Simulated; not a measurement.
# AlZr3, a composed functional: a self-consistent calculation at fixed positions

Program: an electronic-structure code (development build), plane waves with its own PAW datasets. The cell is strained, with displaced atoms. It was generated, and needn't be a real material.

## Input

Lengths are in Å, energies in eV and positions fractional. Keys for the starting density, mixing and convergence are left out.

```yaml
crystal:
  lattice:
    - [4.249685, -0.061781, -0.091306]
    - [-0.061781, 4.450263, 0.127377]
    - [-0.091306, 0.127377, 4.27875]
  atoms:
    - { symbol: Al, position: [0.988918, 0.022978, 0.97591] }
    - { symbol: Zr, position: [0.996165, 0.515916, 0.489713] }
    - { symbol: Zr, position: [0.478221, 0.986217, 0.506586] }
    - { symbol: Zr, position: [0.4472, 0.492473, 0.990009] }
kpoints:
  mp_grid: { grid: [3, 3, 3], shift: [0, 0, 0] }
magnetization:
  spin_polarized: false
scf:
  occupations: { method: gaussian, width: 0.0451 }
hamiltonian:
  pseudopotentials: { kind: paw }
  xc: { preset: r2scan0, exx: 0.313 }
basis:
  ecutwfc: 500
```

## Result

The hybrid ran on the mesh above. Its free energy and density were then corrected to a 4×4×4 mesh, by adding the change that an r2SCAN run showed between the two meshes.

- Free energy: -13123.1614 eV per cell, -3280.7904 eV per atom (its zero depends on the PAW datasets)
- Valence electrons: 39
- k-points at the start of the run: 14
- Spin: not polarised

Electrons near each atom are the smooth valence density's integral over a sphere (radii in Å: Al 1.40, Zr 1.40). The spheres may overlap, only waves up to 11 Å⁻¹ are summed, and the values aren't ionic charges.

| Atom | Electrons |
|---|---|
| Al 1 | 2.23 |
| Zr 2 | 10.16 |
| Zr 3 | 10.13 |
| Zr 4 | 10.17 |

Long-wave Fourier components of the smooth valence density, as its integral over the cell times exp(-iG·r), in electrons:

| h k l | d, Å | Re | Im |
|---|---|---|---|
| 0 1 0 | 4.443 | -6.97 | 0.96 |
| 0 0 1 | 4.271 | -6.86 | 0.58 |
| 1 0 0 | 4.246 | -6.31 | -3.57 |
| 0 1 1 | 3.171 | -5.48 | -1.21 |
| 1 -1 0 | 3.111 | -5.63 | 0.82 |
| 1 0 -1 | 3.075 | -5.27 | -0.32 |
| 1 1 0 | 3.030 | -5.61 | 1.28 |
| 0 1 -1 | 2.994 | -5.37 | -1.77 |
| 1 0 1 | 2.950 | -4.82 | -2.04 |
| 1 -1 -1 | 2.604 | 14.7 | 1.80 |
| 1 1 1 | 2.482 | 13.2 | 2.71 |
| 1 1 -1 | 2.460 | 13.1 | 1.87 |
| 1 -1 1 | 2.434 | 12.9 | 2.35 |
| 0 2 0 | 2.222 | 11.2 | 0.21 |

This state isn't known to be the ground state.
